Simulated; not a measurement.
# O6Cr2, HSE06: a self-consistent calculation at fixed positions

Program: an electronic-structure code (development build), plane waves with its own PAW datasets. The cell matches entry 1535017 of the Crystallography Open Database, at 1.000 times its volume per atom.

## Input

Lengths are in Å, energies in eV and positions fractional. Keys for the starting density, mixing and convergence are left out.

```yaml
crystal:
  lattice:
    - [2.3945, 4.2785, 0.0]
    - [2.3945, -4.2785, 0.0]
    - [0.0, 0.0, -5.743]
  atoms:
    - { symbol: O, position: [0.142, 0.458, 0.75] }
    - { symbol: O, position: [0.458, 0.142, 0.25] }
    - { symbol: Cr, position: [0.9, 0.1, 0.75] }
    - { symbol: Cr, position: [0.1, 0.9, 0.25] }
    - { symbol: O, position: [0.883, 0.883, 0.0] }
    - { symbol: O, position: [0.883, 0.883, 0.5] }
    - { symbol: O, position: [0.658, 0.208, 0.75] }
    - { symbol: O, position: [0.208, 0.658, 0.25] }
kpoints:
  mp_grid: { grid: [3, 3, 2], shift: [0, 0, 0] }
magnetization:
  spin_polarized: false
scf:
  occupations: { method: fermi_dirac, width: 0.1056 }
hamiltonian:
  pseudopotentials: { kind: paw }
  xc: hse06
basis:
  ecutwfc: 420
```

## Result

The hybrid ran on the mesh above. Its free energy and density were then corrected to a 4×4×3 mesh, by adding the change that a PBE run showed between the two meshes.

- Free energy: -10148.6800 eV per cell, -1268.5850 eV per atom (its zero depends on the PAW datasets)
- Valence electrons: 64
- k-points at the start of the run: 8
- Spin: not polarised

Electrons near each atom are the smooth valence density's integral over a sphere (radii in Å: O 0.95, Cr 1.40). The spheres may overlap, only waves up to 11 Å⁻¹ are summed, and the values aren't ionic charges.

| Atom | Electrons |
|---|---|
| O 1 | 5.78 |
| O 2 | 5.78 |
| Cr 3 | 17.01 |
| Cr 4 | 17.01 |
| O 5 | 5.77 |
| O 6 | 5.77 |
| O 7 | 5.77 |
| O 8 | 5.77 |

Long-wave Fourier components of the smooth valence density, as its integral over the cell times exp(-iG·r), in electrons:

| h k l | d, Å | Re | Im |
|---|---|---|---|
| 1 -1 0 | 4.279 | 3.13 | 0.00 |
| 0 1 0 | 4.179 | 21.9 | 0.97 |
| 1 0 0 | 4.179 | 21.9 | 0.97 |
| 1 -1 1 | 3.431 | -24.5 | 0.00 |
| 1 -1 -1 | 3.431 | 24.5 | 0.00 |
| 0 1 1 | 3.379 | 17.6 | -3.74 |
| 0 1 -1 | 3.379 | -17.6 | 3.74 |
| 1 0 1 | 3.379 | -17.6 | 3.74 |
| 1 0 -1 | 3.379 | 17.6 | -3.74 |
| 0 0 2 | 2.872 | -26.1 | 0.00 |
| 1 -2 0 | 2.451 | 5.97 | -13.5 |
| 2 -1 0 | 2.451 | 5.97 | 13.5 |
| 1 1 0 | 2.394 | 15.2 | 17.2 |
| 1 -1 2 | 2.384 | 12.8 | 0.00 |

This state isn't known to be the ground state.
